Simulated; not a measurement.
# HoAu, r2SCAN: a self-consistent calculation at fixed positions

Program: an electronic-structure code (development build), plane waves with its own PAW datasets. The cell is a known structure type with other elements put in, at an estimated volume. It was generated, and needn't be a real material.

## Input

Lengths are in Å, energies in eV and positions fractional. Keys for the starting density, mixing and convergence are left out.

```yaml
crystal:
  lattice:
    - [3.548759, 0.0, 0.0]
    - [0.0, 3.548759, 0.0]
    - [0.0, 0.0, 3.548759]
  atoms:
    - { symbol: Ho, position: [0.5, 0.5, 0.5] }
    - { symbol: Au, position: [0.0, 0.0, 0.0] }
kpoints:
  mp_grid: { grid: [5, 5, 5], shift: [0.0, 0.0, 0.0] }
magnetization:
  spin_polarized: false
scf:
  occupations: { method: fermi_dirac }
  lower_state_search: "off"
hamiltonian:
  pseudopotentials: { kind: paw }
  xc: r2scan
basis:
  ecutwfc: 500
```

## Result

- Free energy: -24493.2219 eV per cell, -12246.6110 eV per atom (its zero depends on the PAW datasets)
- Energy extrapolated to zero smearing: -24493.0389 eV per cell
- Valence electrons: 40
- k-points at the start of the run: 10
- Spin: not polarised

Electrons near each atom are the smooth valence density's integral over a sphere (radii in Å: Ho 1.40, Au 1.40). The spheres may overlap, only waves up to 11 Å⁻¹ are summed, and the values aren't ionic charges.

| Atom | Electrons |
|---|---|
| Ho 1 | 18.94 |
| Au 2 | 17.97 |

Long-wave Fourier components of the smooth valence density, as its integral over the cell times exp(-iG·r), in electrons:

| h k l | d, Å | Re | Im |
|---|---|---|---|
| 0 0 1 | 3.549 | -1.60 | 0.00 |
| 0 1 0 | 3.549 | -1.60 | 0.00 |
| 1 0 0 | 3.549 | -1.60 | 0.00 |
| 0 1 1 | 2.509 | 21.6 | 0.00 |
| 0 1 -1 | 2.509 | 21.6 | 0.00 |
| 1 0 1 | 2.509 | 21.6 | 0.00 |
| 1 0 -1 | 2.509 | 21.6 | 0.00 |
| 1 1 0 | 2.509 | 21.6 | 0.00 |
| 1 -1 0 | 2.509 | 21.6 | 0.00 |
| 1 1 1 | 2.049 | -2.49 | 0.00 |
| 1 1 -1 | 2.049 | -2.49 | 0.00 |
| 1 -1 1 | 2.049 | -2.49 | 0.00 |
| 1 -1 -1 | 2.049 | -2.49 | 0.00 |
| 0 0 2 | 1.774 | 13.6 | 0.00 |

A later search on this cell and these settings reached a state 61 meV per atom lower, so the state above isn't the ground state.
